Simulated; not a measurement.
# CrF6K2Na, r2SCAN: a self-consistent calculation at fixed positions

Program: an electronic-structure code (development build), plane waves with its own PAW datasets. The cell is disordered. It was generated, and needn't be a real material.

## Input

Lengths are in Å, energies in eV and positions fractional. Keys for the starting density, mixing and convergence are left out.

```yaml
crystal:
  lattice:
    - [6.168743, -0.324602, -0.130084]
    - [-0.481798, 5.049874, -0.490661]
    - [0.015822, 0.530065, 5.025373]
  atoms:
    - { symbol: Cr, position: [0.87476, 0.648694, 0.975292] }
    - { symbol: F, position: [0.583355, 0.498333, 0.748286] }
    - { symbol: F, position: [0.844199, 0.220463, 0.70757] }
    - { symbol: F, position: [0.582429, 0.76422, 0.142318] }
    - { symbol: F, position: [0.699523, 0.978022, 0.872353] }
    - { symbol: F, position: [0.299971, 0.639605, 0.507067] }
    - { symbol: F, position: [0.331105, 0.822316, 0.23233] }
    - { symbol: K, position: [0.619826, 0.245817, 0.315581] }
    - { symbol: K, position: [0.142484, 0.200634, 0.019464] }
    - { symbol: Na, position: [0.931757, 0.819831, 0.486156] }
kpoints:
  mp_grid: { grid: [3, 4, 4], shift: [0.5, 0.0, 0.0] }
magnetization:
  spin_polarized: false
scf:
  occupations: { method: methfessel_paxton, width: 0.0102 }
  lower_state_search: "off"
hamiltonian:
  pseudopotentials: { kind: paw }
  xc: r2scan
basis:
  ecutwfc: 500
```

## Result

- Free energy: -12803.0400 eV per cell, -1280.3040 eV per atom (its zero depends on the PAW datasets)
- Energy extrapolated to zero smearing: -12803.0400 eV per cell
- Valence electrons: 83
- k-points at the start of the run: 26
- Spin: not polarised

Electrons near each atom are the smooth valence density's integral over a sphere (radii in Å: Cr 1.40, F 0.96, K 1.40, Na 1.40). The spheres may overlap, only waves up to 11 Å⁻¹ are summed, and the values aren't ionic charges.

| Atom | Electrons |
|---|---|
| Cr 1 | 12.94 |
| F 2 | 6.67 |
| F 3 | 6.72 |
| F 4 | 6.69 |
| F 5 | 6.68 |
| F 6 | 6.62 |
| F 7 | 6.68 |
| K 8 | 7.91 |
| K 9 | 7.88 |
| Na 10 | 8.30 |

Long-wave Fourier components of the smooth valence density, as its integral over the cell times exp(-iG·r), in electrons:

| h k l | d, Å | Re | Im |
|---|---|---|---|
| 1 0 0 | 6.112 | -0.19 | 17.8 |
| 0 0 1 | 5.052 | 8.89 | 0.26 |
| 0 1 0 | 5.043 | -1.19 | 14.7 |
| 1 -1 0 | 4.199 | 1.72 | 0.53 |
| 1 0 -1 | 3.938 | 14.9 | 0.02 |
| 1 0 1 | 3.852 | -9.83 | 15.5 |
| 1 1 0 | 3.641 | 4.19 | 0.61 |
| 0 1 1 | 3.577 | 9.06 | -4.99 |
| 0 1 -1 | 3.561 | -6.98 | 5.99 |
| 1 -1 -1 | 3.260 | 10.3 | -7.02 |
| 1 -1 1 | 3.199 | 3.88 | 6.03 |
| 2 0 0 | 3.056 | -4.77 | 4.62 |
| 1 1 -1 | 2.968 | -19.4 | -15.6 |
| 1 1 1 | 2.940 | -26.0 | -8.69 |

This state isn't known to be the ground state.
